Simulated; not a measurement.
# TeO2, r2SCAN: a self-consistent calculation at fixed positions

Program: an electronic-structure code (development build), plane waves with its own PAW datasets. The system is an isolated atom, molecule or cluster in a periodic box.

## Input

Lengths are in Å, energies in eV and positions fractional. Keys for the starting density, mixing and convergence are left out.

```yaml
crystal:
  lattice:
    - [13.53825, 0.0, 0.0]
    - [0.0, 13.74546, 0.0]
    - [0.0, 0.0, 12.910111]
  atoms:
    - { symbol: Te, position: [0.534689988, 0.48953651, 0.555061662] }
    - { symbol: O, position: [0.575705614, 0.582101784, 0.444938338] }
    - { symbol: O, position: [0.424294386, 0.417898216, 0.510345919] }
kpoints:
  mp_grid: { grid: [1, 1, 1], shift: [0.0, 0.0, 0.0] }
magnetization:
  spin_polarized: false
scf:
  occupations: { method: fermi_dirac }
  lower_state_search: "off"
hamiltonian:
  pseudopotentials: { kind: paw }
  xc: r2scan
basis:
  ecutwfc: 500
```

## Result

- Free energy: -8126.6033 eV per cell, -2708.8678 eV per atom (its zero depends on the PAW datasets)
- Energy extrapolated to zero smearing: -8126.6030 eV per cell
- Valence electrons: 28
- k-points at the start of the run: 1
- Spin: not polarised

Electrons near each atom are the smooth valence density's integral over a sphere (radii in Å: Te 1.40, O 0.95). The spheres may overlap, only waves up to 11 Å⁻¹ are summed, and the values aren't ionic charges.

| Atom | Electrons |
|---|---|
| Te 1 | 14.19 |
| O 2 | 5.44 |
| O 3 | 5.52 |

Long-wave Fourier components of the smooth valence density, as its integral over the cell times exp(-iG·r), in electrons:

| h k l | d, Å | Re | Im |
|---|---|---|---|
| 0 1 0 | 13.745 | -25.7 | -0.96 |
| 1 0 0 | 13.538 | -25.6 | 3.21 |
| 0 0 1 | 12.910 | -26.0 | 3.28 |
| 1 1 0 | 9.645 | 20.9 | -2.19 |
| 1 -1 0 | 9.645 | 26.1 | -4.03 |
| 0 1 1 | 9.410 | 25.3 | -2.34 |
| 0 1 -1 | 9.410 | 22.2 | 4.42 |
| 1 0 1 | 9.343 | 23.8 | -6.00 |
| 1 0 -1 | 9.343 | 23.6 | 0.48 |
| 1 1 1 | 7.727 | -20.6 | 5.46 |
| 1 1 -1 | 7.727 | -18.0 | -2.04 |
| 1 -1 1 | 7.727 | -22.8 | 6.58 |
| 1 -1 -1 | 7.727 | -25.7 | 0.79 |
| 0 2 0 | 6.873 | 19.6 | 1.78 |

This state isn't known to be the ground state.
